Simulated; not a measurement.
# Ag2CdSI, PBE: a self-consistent calculation at fixed positions

Program: an electronic-structure code (development build), plane waves with its own PAW datasets. The cell is a crystal's, with a point defect. It was generated, and needn't be a real material.

## Input

Lengths are in Å, energies in eV and positions fractional. Keys for the starting density, mixing and convergence are left out.

```yaml
crystal:
  lattice:
    - [4.943543, 0.016309, -0.010662]
    - [0.016309, 4.830131, -0.016162]
    - [-0.010662, -0.016162, 4.829558]
  atoms:
    - { symbol: Ag, position: [0.485049, 0.484128, 0.992347] }
    - { symbol: Ag, position: [0.02021, 0.492708, 0.523924] }
    - { symbol: Cd, position: [0.502312, 0.018681, 0.509087] }
    - { symbol: S, position: [0.523385, 0.490459, 0.504274] }
    - { symbol: I, position: [0.999378, 0.007283, 0.008858] }
kpoints:
  mp_grid: { grid: [4, 4, 4], shift: [0.0, 0.5, 0.0] }
magnetization:
  spin_polarized: false
scf:
  occupations: { method: fermi_dirac }
  lower_state_search: "off"
hamiltonian:
  pseudopotentials: { kind: paw }
  xc: pbe
basis:
  ecutwfc: 420
```

## Result

- Free energy: -31849.9702 eV per cell, -6369.9940 eV per atom (its zero depends on the PAW datasets)
- Energy extrapolated to zero smearing: -31849.9519 eV per cell
- Valence electrons: 81
- k-points at the start of the run: 32
- Spin: not polarised

Electrons near each atom are the smooth valence density's integral over a sphere (radii in Å: Ag 1.40, Cd 1.40, S 1.32, I 1.40). The spheres may overlap, only waves up to 11 Å⁻¹ are summed, and the values aren't ionic charges.

| Atom | Electrons |
|---|---|
| Ag 1 | 18.05 |
| Ag 2 | 18.00 |
| Cd 3 | 18.87 |
| S 4 | 5.66 |
| I 5 | 15.06 |

Long-wave Fourier components of the smooth valence density, as its integral over the cell times exp(-iG·r), in electrons:

| h k l | d, Å | Re | Im |
|---|---|---|---|
| 1 0 0 | 4.943 | -7.63 | -2.60 |
| 0 1 0 | 4.830 | -5.90 | -5.17 |
| 0 0 1 | 4.829 | -7.41 | 3.49 |
| 1 1 0 | 3.466 | -0.23 | 4.96 |
| 1 0 -1 | 3.462 | 1.50 | -0.04 |
| 1 0 1 | 3.447 | 2.09 | -0.37 |
| 1 -1 0 | 3.443 | 0.05 | 0.70 |
| 0 1 -1 | 3.427 | -0.39 | 3.24 |
| 0 1 1 | 3.404 | 0.05 | -1.96 |
| 1 1 -1 | 2.826 | 44.1 | 1.88 |
| 1 -1 1 | 2.806 | 43.5 | -2.24 |
| 1 1 1 | 2.806 | 43.1 | -2.96 |
| 1 -1 -1 | 2.801 | 43.8 | 2.52 |
| 2 0 0 | 2.472 | 42.5 | -1.47 |

This state isn't known to be the ground state.
